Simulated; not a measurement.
# Ni8Pr4, PBE: a self-consistent calculation at fixed positions

Program: an electronic-structure code (development build), plane waves with its own PAW datasets. The cell matches entry 1521762 of the Crystallography Open Database, at 1.034 times its volume per atom.

## Input

Lengths are in Å, energies in eV and positions fractional. Keys for the starting density, mixing and convergence are left out.

```yaml
crystal:
  lattice:
    - [0.0, 3.67623157, 3.67623157]
    - [3.67623157, 0.0, 3.67623157]
    - [7.35246314, 7.35246314, 0.0]
  atoms:
    - { symbol: Ni, position: [0.625, 0.625, 0.3125] }
    - { symbol: Ni, position: [0.625, 0.625, 0.8125] }
    - { symbol: Ni, position: [0.125, 0.625, 0.3125] }
    - { symbol: Ni, position: [0.125, 0.625, 0.8125] }
    - { symbol: Ni, position: [0.625, 0.625, 0.0625] }
    - { symbol: Ni, position: [0.625, 0.625, 0.5625] }
    - { symbol: Ni, position: [0.625, 0.125, 0.3125] }
    - { symbol: Ni, position: [0.625, 0.125, 0.8125] }
    - { symbol: Pr, position: [0.0, 0.0, 0.0] }
    - { symbol: Pr, position: [0.0, 0.0, 0.5] }
    - { symbol: Pr, position: [0.25, 0.25, 0.125] }
    - { symbol: Pr, position: [0.25, 0.25, 0.625] }
kpoints:
  mp_grid: { grid: [4, 4, 2], shift: [0.0, 0.0, 0.5] }
magnetization:
  spin_polarized: true
scf:
  occupations: { method: gaussian, width: 0.0196 }
hamiltonian:
  pseudopotentials: { kind: paw }
  xc: pbe
basis:
  ecutwfc: 420
```

## Result

- Free energy: -74460.1175 eV per cell, -6205.0098 eV per atom (its zero depends on the PAW datasets)
- Energy extrapolated to zero smearing: -74460.1158 eV per cell
- Valence electrons: 196
- k-points at the start of the run: 16 (the crystal's symmetry wasn't imposed)
- Spin: collinear
- Total spin moment of the cell: about 8.1 μB

Electrons near each atom are the smooth valence density's integral over a sphere (radii in Å: Ni 1.38, Pr 1.40). The spheres may overlap, only waves up to 11 Å⁻¹ are summed, and the values aren't ionic charges. The spin moments are the program's own, from other spheres that don't overlap.

| Atom | Electrons | Spin moment, μB |
|---|---|---|
| Ni 1 | 17.63 | -0.13 |
| Ni 2 | 17.63 | -0.13 |
| Ni 3 | 17.63 | -0.13 |
| Ni 4 | 17.63 | -0.13 |
| Ni 5 | 17.63 | -0.15 |
| Ni 6 | 17.63 | -0.15 |
| Ni 7 | 17.63 | -0.13 |
| Ni 8 | 17.63 | -0.13 |
| Pr 9 | 10.64 | 2.06 |
| Pr 10 | 10.64 | 2.06 |
| Pr 11 | 10.64 | 2.07 |
| Pr 12 | 10.64 | 2.07 |

Long-wave Fourier components of the smooth valence density, as its integral over the cell times exp(-iG·r), in electrons:

| h k l | d, Å | Re | Im |
|---|---|---|---|
| 0 0 2 | 4.245 | -27.4 | 27.4 |
| 0 1 0 | 4.245 | -27.4 | 27.4 |
| 1 0 0 | 4.245 | -27.4 | 27.4 |
| 1 1 2 | 4.245 | -27.4 | -27.4 |
| 0 1 -2 | 2.599 | 17.8 | 0.00 |
| 1 0 -2 | 2.599 | 17.8 | 0.00 |
| 1 1 4 | 2.599 | 17.7 | 0.00 |
| 1 2 2 | 2.599 | 17.7 | 0.00 |
| 1 -1 0 | 2.599 | 17.7 | 0.00 |
| 2 1 2 | 2.599 | 17.7 | 0.00 |
| 0 1 4 | 2.217 | 38.4 | 38.4 |
| 0 2 2 | 2.217 | 38.4 | 38.4 |
| 1 0 4 | 2.217 | 38.4 | 38.4 |
| 1 1 -2 | 2.217 | 38.4 | -38.4 |

This state isn't known to be the ground state. An open f shell has many self-consistent states, and a run often ends in a higher one.
